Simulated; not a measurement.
# Hf2SiTe2, PBE: a self-consistent calculation at fixed positions

Program: an electronic-structure code (development build), plane waves with its own PAW datasets. The cell is a crystal's, with a point defect. It was generated, and needn't be a real material.

## Input

Lengths are in Å, energies in eV and positions fractional. Keys for the starting density, mixing and convergence are left out.

```yaml
crystal:
  lattice:
    - [3.654319, -0.023334, -0.014715]
    - [-0.023334, 3.750429, -0.018056]
    - [-0.039013, -0.04787, 10.283834]
  atoms:
    - { symbol: Hf, position: [0.971824, 0.488874, 0.230036] }
    - { symbol: Hf, position: [0.481316, 0.965195, 0.762861] }
    - { symbol: Si, position: [0.040303, 0.009399, 0.019921] }
    - { symbol: Te, position: [0.970954, 0.504935, 0.639131] }
    - { symbol: Te, position: [0.488992, 0.973733, 0.346963] }
kpoints:
  mp_grid: { grid: [5, 5, 2], shift: [0.0, 0.5, 0.5] }
magnetization:
  spin_polarized: false
scf:
  occupations: { method: fermi_dirac }
  lower_state_search: "off"
hamiltonian:
  pseudopotentials: { kind: paw }
  xc: pbe
basis:
  ecutwfc: 420
```

## Result

- Free energy: -46039.0005 eV per cell, -9207.8001 eV per atom (its zero depends on the PAW datasets)
- Energy extrapolated to zero smearing: -46038.9410 eV per cell
- Valence electrons: 88
- k-points at the start of the run: 25
- Spin: not polarised

Electrons near each atom are the smooth valence density's integral over a sphere (radii in Å: Hf 1.40, Si 1.40, Te 1.40). The spheres may overlap, only waves up to 11 Å⁻¹ are summed, and the values aren't ionic charges.

| Atom | Electrons |
|---|---|
| Hf 1 | 23.90 |
| Hf 2 | 23.80 |
| Si 3 | 2.89 |
| Te 4 | 14.25 |
| Te 5 | 14.28 |

Long-wave Fourier components of the smooth valence density, as its integral over the cell times exp(-iG·r), in electrons:

| h k l | d, Å | Re | Im |
|---|---|---|---|
| 0 0 1 | 10.283 | -9.66 | -1.15 |
| 0 0 2 | 5.142 | -47.5 | -3.20 |
| 0 1 0 | 3.750 | 1.20 | 5.00 |
| 1 0 0 | 3.654 | 1.44 | 1.96 |
| 0 1 -1 | 3.534 | 5.75 | -21.5 |
| 0 1 1 | 3.512 | -2.84 | 19.1 |
| 1 0 -1 | 3.452 | -1.70 | 19.6 |
| 1 0 1 | 3.434 | 5.04 | -21.5 |
| 0 0 3 | 3.428 | 9.19 | 1.23 |
| 0 1 -2 | 3.044 | 1.54 | -28.3 |
| 0 1 2 | 3.016 | -2.67 | 21.6 |
| 1 0 -2 | 2.990 | -0.41 | 23.8 |
| 1 0 2 | 2.967 | 6.13 | -26.2 |
| 1 -1 0 | 2.634 | -47.1 | -1.16 |

This state isn't known to be the ground state.
